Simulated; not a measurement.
# HfP, PBEsol: a self-consistent calculation at fixed positions

Program: an electronic-structure code (development build), plane waves with its own PAW datasets. The system is an isolated atom, molecule or cluster in a periodic box.

## Input

Lengths are in Å, energies in eV and positions fractional. Keys for the starting density, mixing and convergence are left out.

```yaml
crystal:
  lattice:
    - [13.577458, 0.0, 0.0]
    - [0.0, 13.577458, 0.0]
    - [0.0, 0.0, 13.577458]
  atoms:
    - { symbol: Hf, position: [0.5, 0.5, 0.315871276], spin: 2.0 }
    - { symbol: P, position: [0.5, 0.5, 0.684128724], spin: 3.0 }
kpoints:
  mp_grid: { grid: [1, 1, 1], shift: [0.0, 0.0, 0.0] }
magnetization:
  spin_polarized: true
scf:
  occupations: { method: fermi_dirac }
hamiltonian:
  pseudopotentials: { kind: paw }
  xc: pbesol
basis:
  ecutwfc: 420
```

## Result

- Free energy: -16327.2999 eV per cell, -8163.6499 eV per atom (its zero depends on the PAW datasets)
- Energy extrapolated to zero smearing: -16327.1811 eV per cell
- Valence electrons: 31
- k-points at the start of the run: 1
- Spin: collinear
- Total spin moment of the cell: about 1.0 μB

Electrons near each atom are the smooth valence density's integral over a sphere (radii in Å: Hf 1.40, P 1.39). The spheres may overlap, only waves up to 11 Å⁻¹ are summed, and the values aren't ionic charges. The spin moments are the program's own, from other spheres that don't overlap.

| Atom | Electrons | Spin moment, μB |
|---|---|---|
| Hf 1 | 23.64 | -1.74 |
| P 2 | 3.76 | 2.70 |

Long-wave Fourier components of the smooth valence density, as its integral over the cell times exp(-iG·r), in electrons:

| h k l | d, Å | Re | Im |
|---|---|---|---|
| 0 0 1 | 13.578 | -12.1 | -18.6 |
| 0 1 0 | 13.578 | -30.1 | 0.00 |
| 1 0 0 | 13.578 | -30.1 | 0.00 |
| 0 1 1 | 9.601 | 11.7 | 18.3 |
| 0 1 -1 | 9.601 | 11.7 | -18.3 |
| 1 0 1 | 9.601 | 11.7 | 18.3 |
| 1 0 -1 | 9.601 | 11.7 | -18.3 |
| 1 1 0 | 9.601 | 29.2 | 0.00 |
| 1 -1 0 | 9.601 | 29.2 | 0.00 |
| 1 1 1 | 7.839 | -11.4 | -18.0 |
| 1 1 -1 | 7.839 | -11.4 | 18.0 |
| 1 -1 1 | 7.839 | -11.4 | -18.0 |
| 1 -1 -1 | 7.839 | -11.4 | 18.0 |
| 0 0 2 | 6.789 | -18.6 | 14.3 |

This state isn't known to be the ground state.
